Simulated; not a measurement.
# Ir2B2Ba, PBE: a self-consistent calculation at fixed positions

Program: an electronic-structure code (development build), plane waves with its own PAW datasets. The cell is strained, with displaced atoms. It was generated, and needn't be a real material.

## Input

Lengths are in Å, energies in eV and positions fractional. Keys for the starting density, mixing and convergence are left out.

```yaml
crystal:
  lattice:
    - [0.090415, 3.991626, 0.023831]
    - [3.944611, 0.090415, -0.035913]
    - [2.069566, 2.006479, -5.840866]
  atoms:
    - { symbol: Ir, position: [0.757976, 0.24737, 0.491058] }
    - { symbol: Ir, position: [0.220149, 0.763594, 0.503994] }
    - { symbol: B, position: [0.371562, 0.373443, 0.253154] }
    - { symbol: B, position: [0.634177, 0.629201, 0.758277] }
    - { symbol: Ba, position: [0.011992, 0.984334, 0.004497] }
kpoints:
  mp_grid: { grid: [5, 5, 3], shift: [0.5, 0.0, 0.0] }
magnetization:
  spin_polarized: false
scf:
  occupations: { method: fermi_dirac }
  lower_state_search: "off"
hamiltonian:
  pseudopotentials: { kind: paw }
  xc: pbe
basis:
  ecutwfc: 420
```

## Result

- Free energy: -30130.7481 eV per cell, -6026.1496 eV per atom (its zero depends on the PAW datasets)
- Energy extrapolated to zero smearing: -30130.6958 eV per cell
- Valence electrons: 50
- k-points at the start of the run: 38
- Spin: not polarised

Electrons near each atom are the smooth valence density's integral over a sphere (radii in Å: Ir 1.40, B 1.15, Ba 1.40). The spheres may overlap, only waves up to 11 Å⁻¹ are summed, and the values aren't ionic charges.

| Atom | Electrons |
|---|---|
| Ir 1 | 15.83 |
| Ir 2 | 15.84 |
| B 3 | 2.42 |
| B 4 | 2.37 |
| Ba 5 | 7.43 |

Long-wave Fourier components of the smooth valence density, as its integral over the cell times exp(-iG·r), in electrons:

| h k l | d, Å | Re | Im |
|---|---|---|---|
| 0 0 1 | 5.834 | -21.9 | -0.67 |
| 1 0 0 | 3.788 | 5.31 | -0.14 |
| 1 0 1 | 3.760 | 0.33 | -0.53 |
| 0 1 1 | 3.755 | 0.05 | 0.50 |
| 0 1 0 | 3.713 | 3.52 | 0.45 |
| 0 0 2 | 2.917 | 19.8 | 0.61 |
| 1 1 1 | 2.870 | -13.3 | -1.12 |
| 1 0 -1 | 2.802 | 1.62 | -0.27 |
| 0 1 2 | 2.794 | 6.86 | 0.00 |
| 1 0 2 | 2.767 | 4.95 | -0.43 |
| 0 1 -1 | 2.743 | 4.10 | 0.40 |
| 1 -1 0 | 2.741 | -12.6 | -2.36 |
| 1 1 2 | 2.579 | 19.4 | 1.00 |
| 1 1 0 | 2.571 | 19.0 | 0.64 |

This state isn't known to be the ground state.
